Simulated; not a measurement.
# SrDy2CoO5, r2SCAN: a self-consistent calculation at fixed positions

Program: an electronic-structure code (development build), plane waves with its own PAW datasets. The cell is a known structure type with other elements put in, at an estimated volume. It was generated, and needn't be a real material.

## Input

Lengths are in Å, energies in eV and positions fractional. Keys for the starting density, mixing and convergence are left out.

```yaml
crystal:
  lattice:
    - [0.0, 5.72393838, 0.0]
    - [3.70419148, 0.0, 0.0]
    - [1.85209574, 2.86196969, -5.66491381]
  atoms:
    - { symbol: Sr, position: [0.0, 0.0, 0.0] }
    - { symbol: Dy, position: [0.7038, 0.2038, 0.5924], spin: 5.0 }
    - { symbol: Dy, position: [0.2962, 0.7962, 0.4076], spin: 5.0 }
    - { symbol: Co, position: [0.5, 0.5, 0.0], spin: 3.0 }
    - { symbol: O, position: [0.5, 0.0, 0.0] }
    - { symbol: O, position: [0.107, 0.348, 0.304] }
    - { symbol: O, position: [0.589, 0.348, 0.304] }
    - { symbol: O, position: [0.893, 0.652, 0.696] }
    - { symbol: O, position: [0.411, 0.652, 0.696] }
kpoints:
  mp_grid: { grid: [4, 5, 3], shift: [0.5, 0.0, 0.0] }
magnetization:
  spin_polarized: true
scf:
  occupations: { method: fermi_dirac }
hamiltonian:
  pseudopotentials: { kind: paw }
  xc: r2scan
basis:
  ecutwfc: 500
```

## Result

- Free energy: -32779.4845 eV per cell, -3642.1649 eV per atom (its zero depends on the PAW datasets)
- Energy extrapolated to zero smearing: -32779.4633 eV per cell
- Valence electrons: 97
- k-points at the start of the run: 30
- Spin: collinear
- Total spin moment of the cell: about 13.0 μB

Electrons near each atom are the smooth valence density's integral over a sphere (radii in Å: Sr 1.40, Dy 1.40, Co 1.39, O 0.95). The spheres may overlap, only waves up to 11 Å⁻¹ are summed, and the values aren't ionic charges. The spin moments are the program's own, from other spheres that don't overlap.

| Atom | Electrons | Spin moment, μB |
|---|---|---|
| Sr 1 | 7.94 | -0.01 |
| Dy 2 | 17.97 | 4.90 |
| Dy 3 | 17.97 | 4.90 |
| Co 4 | 17.09 | 2.40 |
| O 5 | 5.87 | 0.15 |
| O 6 | 5.72 | 0.07 |
| O 7 | 5.72 | 0.07 |
| O 8 | 5.72 | 0.07 |
| O 9 | 5.72 | 0.07 |

Long-wave Fourier components of the smooth valence density, as its integral over the cell times exp(-iG·r), in electrons:

| h k l | d, Å | Re | Im |
|---|---|---|---|
| 0 0 1 | 5.665 | -7.43 | 0.00 |
| 1 0 0 | 5.109 | -23.5 | 0.00 |
| 1 0 1 | 5.109 | -23.5 | 0.00 |
| 0 1 0 | 3.521 | -6.59 | 0.00 |
| 0 1 1 | 3.521 | -6.60 | 0.00 |
| 1 0 2 | 3.152 | 8.36 | 0.00 |
| 1 0 -1 | 3.152 | 8.36 | 0.00 |
| 1 1 1 | 3.110 | -12.0 | 0.00 |
| 1 -1 0 | 3.110 | -12.0 | 0.00 |
| 2 0 1 | 2.862 | 27.5 | 0.00 |
| 0 0 2 | 2.833 | 16.7 | 0.00 |
| 1 1 0 | 2.726 | 31.0 | 0.00 |
| 1 1 2 | 2.726 | 31.0 | 0.00 |
| 1 -1 1 | 2.726 | 31.0 | 0.00 |

This state isn't known to be the ground state. An open f shell has many self-consistent states, and a run often ends in a higher one.
